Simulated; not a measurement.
# CeIr5, a composed functional: a self-consistent calculation at fixed positions

Program: an electronic-structure code (development build), plane waves with its own PAW datasets. The cell is a known structure type with other elements put in, at an estimated volume. It was generated, and needn't be a real material.

## Input

Lengths are in Å, energies in eV and positions fractional. Keys for the starting density, mixing and convergence are left out.

```yaml
crystal:
  lattice:
    - [5.159893, 0.0, 0.0]
    - [-2.579947, 4.468601, 0.0]
    - [0.0, 0.0, 4.223942]
  atoms:
    - { symbol: Ce, position: [0.0, 0.0, 0.0] }
    - { symbol: Ir, position: [0.3333, 0.6667, 0.0] }
    - { symbol: Ir, position: [0.6666, 0.3333, 0.0] }
    - { symbol: Ir, position: [0.5, 0.0, 0.5] }
    - { symbol: Ir, position: [0.5, 0.5, 0.5] }
    - { symbol: Ir, position: [0.0, 0.5, 0.5] }
kpoints:
  mp_grid: { grid: [4, 4, 4], shift: [0.0, 0.0, 0.0] }
magnetization:
  spin_polarized: false
scf:
  occupations: { method: fermi_dirac }
  lower_state_search: "off"
hamiltonian:
  pseudopotentials: { kind: paw }
  xc:
    exchange: { pbe: { weight: 1.0, kappa: 1.002, mu: 0.1997 } }
    correlation: lda
basis:
  ecutwfc: 420
```

## Result

- Free energy: -66619.9575 eV per cell, -11103.3263 eV per atom (its zero depends on the PAW datasets)
- Energy extrapolated to zero smearing: -66619.8554 eV per cell
- Valence electrons: 97
- k-points at the start of the run: 21
- Spin: not polarised

Electrons near each atom are the smooth valence density's integral over a sphere (radii in Å: Ce 1.40, Ir 1.40). The spheres may overlap, only waves up to 11 Å⁻¹ are summed, and the values aren't ionic charges.

| Atom | Electrons |
|---|---|
| Ce 1 | 9.48 |
| Ir 2 | 16.43 |
| Ir 3 | 16.43 |
| Ir 4 | 16.47 |
| Ir 5 | 16.47 |
| Ir 6 | 16.47 |

Long-wave Fourier components of the smooth valence density, as its integral over the cell times exp(-iG·r), in electrons:

| h k l | d, Å | Re | Im |
|---|---|---|---|
| 0 1 0 | 4.469 | -18.8 | 0.00 |
| 1 0 0 | 4.469 | -18.8 | 0.00 |
| 1 -1 0 | 4.469 | -18.8 | 0.00 |
| 0 0 1 | 4.224 | -5.53 | 0.00 |
| 0 1 1 | 3.070 | 4.73 | 0.00 |
| 0 1 -1 | 3.070 | 4.73 | 0.00 |
| 1 0 1 | 3.070 | 4.73 | 0.00 |
| 1 0 -1 | 3.070 | 4.73 | 0.00 |
| 1 -1 1 | 3.070 | 4.73 | 0.00 |
| 1 -1 -1 | 3.070 | 4.73 | 0.00 |
| 1 1 0 | 2.580 | 11.6 | 0.01 |
| 1 -2 0 | 2.580 | 11.6 | 0.01 |
| 2 -1 0 | 2.580 | 11.6 | 0.01 |
| 0 2 0 | 2.234 | 15.9 | 0.00 |

This state isn't known to be the ground state.
